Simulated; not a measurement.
# Te2Sb4, a composed functional: a self-consistent calculation at fixed positions

Program: an electronic-structure code (development build), plane waves with its own PAW datasets. The cell is a known structure type with other elements put in, at an estimated volume. It was generated, and needn't be a real material.

## Input

Lengths are in Å, energies in eV and positions fractional. Keys for the starting density, mixing and convergence are left out.

```yaml
crystal:
  lattice:
    - [2.36459, 3.468403, 0.0]
    - [2.36459, -3.468403, 0.0]
    - [0.0, 0.0, -12.607772]
  atoms:
    - { symbol: Te, position: [0.334, 0.666, 0.0] }
    - { symbol: Te, position: [0.666, 0.334, 0.5] }
    - { symbol: Sb, position: [0.056, 0.944, 0.868] }
    - { symbol: Sb, position: [0.944, 0.056, 0.368] }
    - { symbol: Sb, position: [0.389, 0.611, 0.632] }
    - { symbol: Sb, position: [0.611, 0.389, 0.132] }
kpoints:
  mp_grid: { grid: [3, 3, 1], shift: [0, 0, 0] }
magnetization:
  spin_polarized: false
scf:
  occupations: { method: fermi_dirac }
hamiltonian:
  pseudopotentials: { kind: paw }
  xc:
    exchange: pbe
    correlation: pbe
    exx: { coeff: 0.417, omega: 0.224 }
basis:
  ecutwfc: 420
```

## Result

The hybrid ran on the mesh above. Its free energy and density were then corrected to a 5×5×2 mesh, by adding the change that a PBE run showed between the two meshes.

- Free energy: -39935.0156 eV per cell, -6655.8359 eV per atom (its zero depends on the PAW datasets)
- Valence electrons: 92
- k-points at the start of the run: 4
- Spin: not polarised

Electrons near each atom are the smooth valence density's integral over a sphere (radii in Å: Te 1.40, Sb 1.40). The spheres may overlap, only waves up to 11 Å⁻¹ are summed, and the values aren't ionic charges.

| Atom | Electrons |
|---|---|
| Te 1 | 14.21 |
| Te 2 | 14.21 |
| Sb 3 | 12.99 |
| Sb 4 | 12.99 |
| Sb 5 | 12.98 |
| Sb 6 | 12.98 |

Long-wave Fourier components of the smooth valence density, as the integral over the cell of the density times exp(-iG·r), in electrons:

| h k l | d, Å | Re | Im |
|---|---|---|---|
| 0 0 2 | 6.304 | 23.0 | 0.02 |
| 0 1 0 | 3.908 | -7.75 | 0.00 |
| 1 0 0 | 3.908 | -7.75 | 0.00 |
| 0 1 1 | 3.732 | -15.0 | 14.8 |
| 0 1 -1 | 3.732 | 15.0 | 14.8 |
| 1 0 1 | 3.732 | 15.0 | -14.8 |
| 1 0 -1 | 3.732 | -15.0 | -14.8 |
| 1 -1 0 | 3.468 | 8.22 | 0.00 |
| 1 -1 1 | 3.344 | -4.75 | -3.45 |
| 1 -1 -1 | 3.344 | 4.75 | -3.45 |
| 0 1 2 | 3.321 | -10.4 | 32.3 |
| 0 1 -2 | 3.321 | -10.4 | -32.3 |
| 1 0 2 | 3.321 | -10.4 | 32.3 |
| 1 0 -2 | 3.321 | -10.4 | -32.3 |

This state isn't known to be the ground state.
